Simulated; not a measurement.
# In8O12, a composed functional: a self-consistent calculation at fixed positions

Program: an electronic-structure code (development build), plane waves with its own PAW datasets. The cell is disordered. It was generated, and needn't be a real material.

## Input

Lengths are in Å, energies in eV and positions fractional. Keys for the starting density, mixing and convergence are left out.

```yaml
crystal:
  lattice:
    - [6.389195, -0.459363, 0.200035]
    - [-0.307823, 5.715464, -0.028259]
    - [1.02933, -0.266923, 7.641077]
  atoms:
    - { symbol: In, position: [0.281064, 0.710191, 0.271661] }
    - { symbol: In, position: [0.102235, 0.453136, 0.770282] }
    - { symbol: In, position: [0.127036, 0.167392, 0.386366] }
    - { symbol: In, position: [0.496786, 0.253456, 0.092549] }
    - { symbol: In, position: [0.518395, 0.535439, 0.525149] }
    - { symbol: In, position: [0.831729, 0.820706, 0.184095] }
    - { symbol: In, position: [0.218182, 0.966374, 0.728067] }
    - { symbol: In, position: [0.760117, 0.025185, 0.782433] }
    - { symbol: O, position: [0.943968, 0.464969, 0.280049] }
    - { symbol: O, position: [0.797952, 0.293601, 0.542266] }
    - { symbol: O, position: [0.867183, 0.426317, 0.052199] }
    - { symbol: O, position: [0.158222, 0.043077, 0.043111] }
    - { symbol: O, position: [0.001278, 0.784118, 0.514665] }
    - { symbol: O, position: [0.472365, 0.477892, 0.83915] }
    - { symbol: O, position: [0.463998, 0.111321, 0.47273] }
    - { symbol: O, position: [0.766482, 0.590067, 0.734368] }
    - { symbol: O, position: [0.693338, 0.935579, 0.484185] }
    - { symbol: O, position: [0.712495, 0.225563, 0.319167] }
    - { symbol: O, position: [0.465431, 0.840284, 0.987171] }
    - { symbol: O, position: [0.143262, 0.370392, 0.086774] }
kpoints:
  mp_grid: { grid: [3, 3, 3], shift: [0.0, 0.5, 0.0] }
magnetization:
  spin_polarized: false
scf:
  occupations: { method: fermi_dirac }
  lower_state_search: "off"
hamiltonian:
  pseudopotentials: { kind: paw }
  xc: { exchange: r2scan, correlation: pbe }
basis:
  ecutwfc: 500
```

## Result

- Free energy: -51679.0767 eV per cell, -2583.9538 eV per atom (its zero depends on the PAW datasets)
- Energy extrapolated to zero smearing: -51678.9295 eV per cell
- Valence electrons: 176
- k-points at the start of the run: 14
- Spin: not polarised

Electrons near each atom are the smooth valence density's integral over a sphere (radii in Å: In 1.40, O 0.95). The spheres may overlap, only waves up to 11 Å⁻¹ are summed, and the values aren't ionic charges.

| Atom | Electrons |
|---|---|
| In 1 | 11.30 |
| In 2 | 11.30 |
| In 3 | 11.31 |
| In 4 | 11.23 |
| In 5 | 11.23 |
| In 6 | 11.15 |
| In 7 | 11.33 |
| In 8 | 11.23 |
| O 9 | 5.44 |
| O 10 | 5.45 |
| O 11 | 5.46 |
| O 12 | 5.48 |
| O 13 | 5.48 |
| O 14 | 5.42 |
| O 15 | 5.47 |
| O 16 | 5.39 |
| O 17 | 5.45 |
| O 18 | 5.41 |
| O 19 | 5.46 |
| O 20 | 5.44 |

Long-wave Fourier components of the smooth valence density, as its integral over the cell times exp(-iG·r), in electrons:

| h k l | d, Å | Re | Im |
|---|---|---|---|
| 0 0 1 | 7.604 | -7.24 | -5.42 |
| 1 0 0 | 6.274 | 4.38 | 0.54 |
| 0 1 0 | 5.677 | 1.20 | -9.04 |
| 1 0 1 | 5.277 | -2.19 | -7.97 |
| 0 1 -1 | 4.607 | -0.50 | -2.18 |
| 1 0 -1 | 4.495 | 1.68 | -3.52 |
| 0 1 1 | 4.493 | -5.40 | -2.43 |
| 1 -1 0 | 4.484 | -0.01 | -0.95 |
| 1 -1 1 | 4.117 | -6.51 | 4.35 |
| 1 1 0 | 3.980 | 0.10 | -0.26 |
| 0 0 2 | 3.802 | -7.14 | -3.72 |
| 1 1 1 | 3.655 | -8.06 | 3.59 |
| 1 -1 -1 | 3.651 | 0.08 | -3.47 |
| 1 0 2 | 3.514 | -15.0 | 3.61 |

This state isn't known to be the ground state.
